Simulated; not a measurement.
# Se2Na2Cu2, HSE06: a self-consistent calculation at fixed positions

Program: an electronic-structure code (development build), plane waves with its own PAW datasets. The cell is strained, with displaced atoms. It was generated, and needn't be a real material.

## Input

Lengths are in Å, energies in eV and positions fractional. Keys for the starting density, mixing and convergence are left out.

```yaml
crystal:
  lattice:
    - [3.999626, 0.024126, 0.067024]
    - [0.024126, 4.186444, 0.078527]
    - [0.111488, 0.130622, 6.634481]
  atoms:
    - { symbol: Se, position: [0.190433, 0.280391, 0.710497] }
    - { symbol: Se, position: [0.738723, 0.744498, 0.284866] }
    - { symbol: Na, position: [0.202023, 0.248184, 0.146247] }
    - { symbol: Na, position: [0.710905, 0.729957, 0.84707] }
    - { symbol: Cu, position: [0.746114, 0.218424, 0.521503], spin: 1.0 }
    - { symbol: Cu, position: [0.212284, 0.734105, 0.481243], spin: 1.0 }
kpoints:
  mp_grid: { grid: [3, 3, 2], shift: [0, 0, 0] }
magnetization:
  spin_polarized: true
scf:
  occupations: { method: fermi_dirac }
hamiltonian:
  pseudopotentials: { kind: paw }
  xc: hse06
basis:
  ecutwfc: 420
```

## Result

The hybrid ran on the mesh above. Its free energy and density were then corrected to a 5×4×3 mesh, by adding the change that a PBE run showed between the two meshes.

- Free energy: -27166.6489 eV per cell, -4527.7748 eV per atom (its zero depends on the PAW datasets)
- Valence electrons: 88
- k-points at the start of the run: 10
- Spin: collinear, with every site's spin moment under 0.01 μB

Electrons near each atom are the smooth valence density's integral over a sphere (radii in Å: Se 1.40, Na 1.40, Cu 1.40). The spheres may overlap, only waves up to 11 Å⁻¹ are summed, and the values aren't ionic charges.

| Atom | Electrons |
|---|---|
| Se 1 | 15.28 |
| Se 2 | 15.23 |
| Na 3 | 8.29 |
| Na 4 | 8.31 |
| Cu 5 | 18.69 |
| Cu 6 | 18.69 |

Long-wave Fourier components of the smooth valence density, as the integral over the cell of the density times exp(-iG·r), in electrons:

| h k l | d, Å | Re | Im |
|---|---|---|---|
| 0 0 1 | 6.628 | -32.6 | 0.41 |
| 0 1 0 | 4.184 | -2.15 | 0.41 |
| 1 0 0 | 3.998 | 7.62 | 1.42 |
| 0 1 1 | 3.600 | 14.6 | -2.29 |
| 0 1 -1 | 3.479 | -16.9 | 1.75 |
| 1 0 1 | 3.475 | 3.76 | 1.11 |
| 1 0 -1 | 3.374 | -11.2 | -1.87 |
| 0 0 2 | 3.314 | 4.43 | -1.31 |
| 1 1 0 | 2.906 | -5.83 | 0.48 |
| 1 -1 0 | 2.875 | 3.94 | 9.27 |
| 1 1 1 | 2.713 | -27.9 | -9.05 |
| 0 1 2 | 2.647 | -24.1 | -1.71 |
| 1 -1 -1 | 2.640 | 34.6 | 1.11 |
| 1 -1 1 | 2.635 | 25.4 | -1.81 |

This state isn't known to be the ground state.
